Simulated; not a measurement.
# KAg2PS4, PBE with spin-orbit coupling: a self-consistent calculation at fixed positions

Program: an electronic-structure code (development build), plane waves with its own PAW datasets. The cell is strained, with displaced atoms. It was generated, and needn't be a real material.

## Input

Lengths are in Å, energies in eV and positions fractional. Keys for the starting density, mixing and convergence are left out.

```yaml
crystal:
  lattice:
    - [-3.37518, 3.37399, 4.147926]
    - [3.372149, -3.375119, 4.146378]
    - [3.37707, 3.377008, -4.148844]
  atoms:
    - { symbol: K, position: [0.475622, 0.48359, 0.009972] }
    - { symbol: Ag, position: [0.745859, 0.277071, 0.497296] }
    - { symbol: Ag, position: [0.223725, 0.734148, 0.482145] }
    - { symbol: P, position: [0.022518, 0.002213, 0.998276] }
    - { symbol: S, position: [0.307193, 0.311969, 0.33915] }
    - { symbol: S, position: [0.645201, 0.021594, 0.005692] }
    - { symbol: S, position: [0.957331, 0.956204, 0.634694] }
    - { symbol: S, position: [0.051327, 0.682959, 0.015806] }
kpoints:
  mp_grid: { grid: [4, 4, 4], shift: [0.0, 0.0, 0.0] }
magnetization:
  noncollinear: true
  spin_orbit: true
scf:
  occupations: { method: fermi_dirac, width: 0.0251 }
hamiltonian:
  pseudopotentials: { kind: paw_fr }
  xc: pbe
basis:
  ecutwfc: 420
```

## Result

- Free energy: -21090.7501 eV per cell, -2636.3438 eV per atom (its zero depends on the PAW datasets)
- Energy extrapolated to zero smearing: -21090.7501 eV per cell
- Valence electrons: 76
- k-points at the start of the run: 36
- Spin: spinor wavefunctions, with every site's spin moment under 0.01 μB

Electrons near each atom are the smooth valence density's integral over a sphere (radii in Å: K 1.40, Ag 1.40, P 1.39, S 1.32). The spheres may overlap, only waves up to 11 Å⁻¹ are summed, and the values aren't ionic charges.

| Atom | Electrons |
|---|---|
| K 1 | 7.84 |
| Ag 2 | 17.96 |
| Ag 3 | 17.98 |
| P 4 | 5.35 |
| S 5 | 5.59 |
| S 6 | 5.22 |
| S 7 | 5.46 |
| S 8 | 5.43 |

Long-wave Fourier components of the smooth valence density, as the integral over the cell of the density times exp(-iG·r), in electrons:

| h k l | d, Å | Re | Im |
|---|---|---|---|
| 1 0 -1 | 5.237 | -0.33 | -2.74 |
| 0 1 -1 | 5.237 | 4.09 | -1.38 |
| 1 0 0 | 5.235 | 2.95 | -2.21 |
| 0 1 0 | 5.233 | -2.65 | -0.06 |
| 0 0 1 | 4.774 | -18.2 | -3.47 |
| 1 -1 0 | 4.772 | -19.0 | -4.23 |
| 1 1 -1 | 4.147 | -25.3 | 1.18 |
| 1 -1 1 | 3.376 | 26.2 | 4.85 |
| 1 -1 -1 | 3.375 | 26.6 | 2.05 |
| 1 1 -2 | 3.132 | 30.9 | 8.10 |
| 2 0 -1 | 3.131 | 33.1 | -5.14 |
| 1 1 0 | 3.130 | 30.8 | 11.1 |
| 0 2 -1 | 3.130 | 31.8 | -10.6 |
| 0 1 -2 | 2.838 | -5.76 | 4.88 |

This state isn't known to be the ground state.
